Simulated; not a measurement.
# F6FeSc, PBE: a self-consistent calculation at fixed positions

Program: an electronic-structure code (development build), plane waves with its own PAW datasets. The cell is a known structure type with other elements put in, then strained and with its atoms displaced. It was generated, and needn't be a real material.

## Input

Lengths are in Å, energies in eV and positions fractional. Keys for the starting density, mixing and convergence are left out.

```yaml
crystal:
  lattice:
    - [5.399545, -0.073523, 0.079145]
    - [-2.763446, 4.775246, -0.107566]
    - [-2.652503, 1.54831, 4.56176]
  atoms:
    - { symbol: F, position: [0.351899, 0.265809, 0.235424] }
    - { symbol: F, position: [0.717769, 0.856447, 0.243183] }
    - { symbol: F, position: [0.174256, 0.662194, 0.282974] }
    - { symbol: F, position: [0.648312, 0.731108, 0.749075] }
    - { symbol: F, position: [0.248644, 0.162906, 0.745212] }
    - { symbol: F, position: [0.836436, 0.354588, 0.744218] }
    - { symbol: Fe, position: [0.011806, 0.022164, 0.993034] }
    - { symbol: Sc, position: [0.499101, 0.501758, 0.503353] }
kpoints:
  mp_grid: { grid: [4, 4, 4], shift: [0.5, 0.0, 0.5] }
magnetization:
  spin_polarized: false
scf:
  occupations: { method: fermi_dirac }
  lower_state_search: "off"
hamiltonian:
  pseudopotentials: { kind: paw }
  xc: pbe
basis:
  ecutwfc: 420
```

## Result

- Free energy: -11471.2517 eV per cell, -1433.9065 eV per atom (its zero depends on the PAW datasets)
- Energy extrapolated to zero smearing: -11471.1205 eV per cell
- Valence electrons: 69
- k-points at the start of the run: 32
- Spin: not polarised

Electrons near each atom are the smooth valence density's integral over a sphere (radii in Å: F 0.96, Fe 1.40, Sc 1.40). The spheres may overlap, only waves up to 11 Å⁻¹ are summed, and the values aren't ionic charges.

| Atom | Electrons |
|---|---|
| F 1 | 6.69 |
| F 2 | 6.68 |
| F 3 | 6.67 |
| F 4 | 6.71 |
| F 5 | 6.71 |
| F 6 | 6.68 |
| Fe 7 | 15.35 |
| Sc 8 | 10.46 |

Long-wave Fourier components of the smooth valence density, as its integral over the cell times exp(-iG·r), in electrons:

| h k l | d, Å | Re | Im |
|---|---|---|---|
| 0 0 1 | 4.621 | 4.23 | 0.89 |
| 0 1 0 | 4.521 | 3.66 | -1.75 |
| 1 -1 -1 | 4.434 | 4.26 | -1.47 |
| 1 0 0 | 4.412 | 2.50 | -1.32 |
| 1 -1 0 | 3.989 | 27.6 | 2.19 |
| 0 1 1 | 3.860 | 28.3 | -3.91 |
| 1 0 -1 | 3.834 | 26.8 | -2.06 |
| 0 1 -1 | 2.836 | 10.5 | -1.76 |
| 1 0 1 | 2.791 | 8.60 | 1.78 |
| 1 -2 -1 | 2.757 | 1.11 | 1.82 |
| 1 -1 -2 | 2.747 | 10.1 | 2.21 |
| 2 -1 -1 | 2.698 | 4.04 | -2.85 |
| 1 1 0 | 2.694 | 4.04 | -3.16 |
| 1 -1 1 | 2.436 | 8.31 | 2.04 |

This state isn't known to be the ground state.
